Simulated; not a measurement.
# I4Cu2Hg, revPBE: a self-consistent calculation at fixed positions

Program: an electronic-structure code (development build), plane waves with its own PAW datasets. The cell matches entry 1537361 of the Crystallography Open Database, at 1.011 times its volume per atom.

## Input

Lengths are in Å, energies in eV and positions fractional. Keys for the starting density, mixing and convergence are left out.

```yaml
crystal:
  lattice:
    - [-3.05719238, 3.05719238, 6.14399315]
    - [3.05719238, -3.05719238, 6.14399315]
    - [3.05719238, 3.05719238, -6.14399315]
  atoms:
    - { symbol: I, position: [0.4, 0.4, 0.54] }
    - { symbol: I, position: [0.6, 0.14, 0.0] }
    - { symbol: I, position: [0.86, 0.86, 0.46] }
    - { symbol: I, position: [0.14, 0.6, 0.0] }
    - { symbol: Cu, position: [0.75, 0.25, 0.5] }
    - { symbol: Cu, position: [0.25, 0.75, 0.5] }
    - { symbol: Hg, position: [0.0, 0.0, 0.0] }
kpoints:
  mp_grid: { grid: [4, 4, 4], shift: [0.0, 0.0, 0.0] }
magnetization:
  spin_polarized: false
scf:
  occupations: { method: fermi_dirac }
  lower_state_search: "off"
hamiltonian:
  pseudopotentials: { kind: paw }
  xc: revpbe
basis:
  ecutwfc: 420
```

## Result

- Free energy: -57160.7527 eV per cell, -8165.8218 eV per atom (its zero depends on the PAW datasets)
- Energy extrapolated to zero smearing: -57160.7513 eV per cell
- Valence electrons: 126
- k-points at the start of the run: 13
- Spin: not polarised

Electrons near each atom are the smooth valence density's integral over a sphere (radii in Å: I 1.40, Cu 1.40, Hg 1.40). The spheres may overlap, only waves up to 11 Å⁻¹ are summed, and the values aren't ionic charges.

| Atom | Electrons |
|---|---|
| I 1 | 15.15 |
| I 2 | 15.15 |
| I 3 | 15.15 |
| I 4 | 15.15 |
| Cu 5 | 18.42 |
| Cu 6 | 18.42 |
| Hg 7 | 18.53 |

Long-wave Fourier components of the smooth valence density, as its integral over the cell times exp(-iG·r), in electrons:

| h k l | d, Å | Re | Im |
|---|---|---|---|
| 1 1 -1 | 6.144 | -21.4 | 0.00 |
| 0 1 0 | 5.474 | 12.1 | 0.00 |
| 0 1 -1 | 5.474 | 12.1 | 0.00 |
| 1 0 0 | 5.474 | 12.1 | 0.00 |
| 1 0 -1 | 5.474 | 12.1 | 0.00 |
| 0 0 1 | 4.324 | -16.6 | 0.00 |
| 1 -1 0 | 4.324 | -16.6 | 0.00 |
| 0 2 -1 | 3.536 | 45.2 | -45.1 |
| 1 1 0 | 3.536 | 45.2 | 45.1 |
| 1 1 -2 | 3.536 | 45.2 | 45.1 |
| 2 0 -1 | 3.536 | 45.2 | -45.1 |
| 1 2 -2 | 3.403 | 17.9 | 0.00 |
| 1 2 -1 | 3.403 | 17.9 | 0.00 |
| 2 1 -2 | 3.403 | 17.9 | 0.00 |

This state isn't known to be the ground state.
